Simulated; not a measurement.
# NiI2, PBE: a self-consistent calculation at fixed positions

Program: an electronic-structure code (development build), plane waves with its own PAW datasets. The cell is strained, with displaced atoms. It was generated, and needn't be a real material.

## Input

Lengths are in Å, energies in eV and positions fractional. Keys for the starting density, mixing and convergence are left out.

```yaml
crystal:
  lattice:
    - [3.978456, 0.010039, 0.102903]
    - [-1.980534, 3.371759, -0.099619]
    - [-1.813462, 1.027138, 6.440168]
  atoms:
    - { symbol: Ni, position: [0.014142, 0.008523, 0.989763] }
    - { symbol: I, position: [0.19041, 0.73237, 0.757994] }
    - { symbol: I, position: [0.744827, 0.263898, 0.255474] }
kpoints:
  mp_grid: { grid: [5, 5, 3], shift: [0.0, 0.5, 0.5] }
magnetization:
  spin_polarized: false
scf:
  occupations: { method: fermi_dirac }
  lower_state_search: "off"
hamiltonian:
  pseudopotentials: { kind: paw }
  xc: pbe
basis:
  ecutwfc: 420
```

## Result

- Free energy: -20865.4414 eV per cell, -6955.1471 eV per atom (its zero depends on the PAW datasets)
- Energy extrapolated to zero smearing: -20865.3595 eV per cell
- Valence electrons: 52
- k-points at the start of the run: 38
- Spin: not polarised

Electrons near each atom are the smooth valence density's integral over a sphere (radii in Å: Ni 1.38, I 1.40). The spheres may overlap, only waves up to 11 Å⁻¹ are summed, and the values aren't ionic charges.

| Atom | Electrons |
|---|---|
| Ni 1 | 17.27 |
| I 2 | 15.09 |
| I 3 | 15.02 |

Long-wave Fourier components of the smooth valence density, as its integral over the cell times exp(-iG·r), in electrons:

| h k l | d, Å | Re | Im |
|---|---|---|---|
| 0 0 1 | 6.499 | 17.0 | 1.05 |
| 1 0 0 | 3.400 | 18.0 | -0.50 |
| 0 1 0 | 3.342 | 12.0 | -0.78 |
| 1 -1 -1 | 3.331 | 12.4 | -1.83 |
| 1 -1 0 | 3.285 | -7.16 | -4.65 |
| 0 0 2 | 3.249 | -7.50 | 3.65 |
| 1 0 -1 | 3.208 | -6.51 | -7.27 |
| 0 1 1 | 3.162 | -7.09 | 0.80 |
| 1 0 1 | 2.849 | 31.9 | 2.70 |
| 0 1 -1 | 2.813 | 31.9 | -0.55 |
| 1 -1 -2 | 2.722 | 30.4 | 2.84 |
| 1 -1 1 | 2.649 | 13.8 | 0.53 |
| 1 0 -2 | 2.539 | 9.00 | -3.65 |
| 0 1 2 | 2.517 | 13.7 | 0.84 |

This state isn't known to be the ground state.
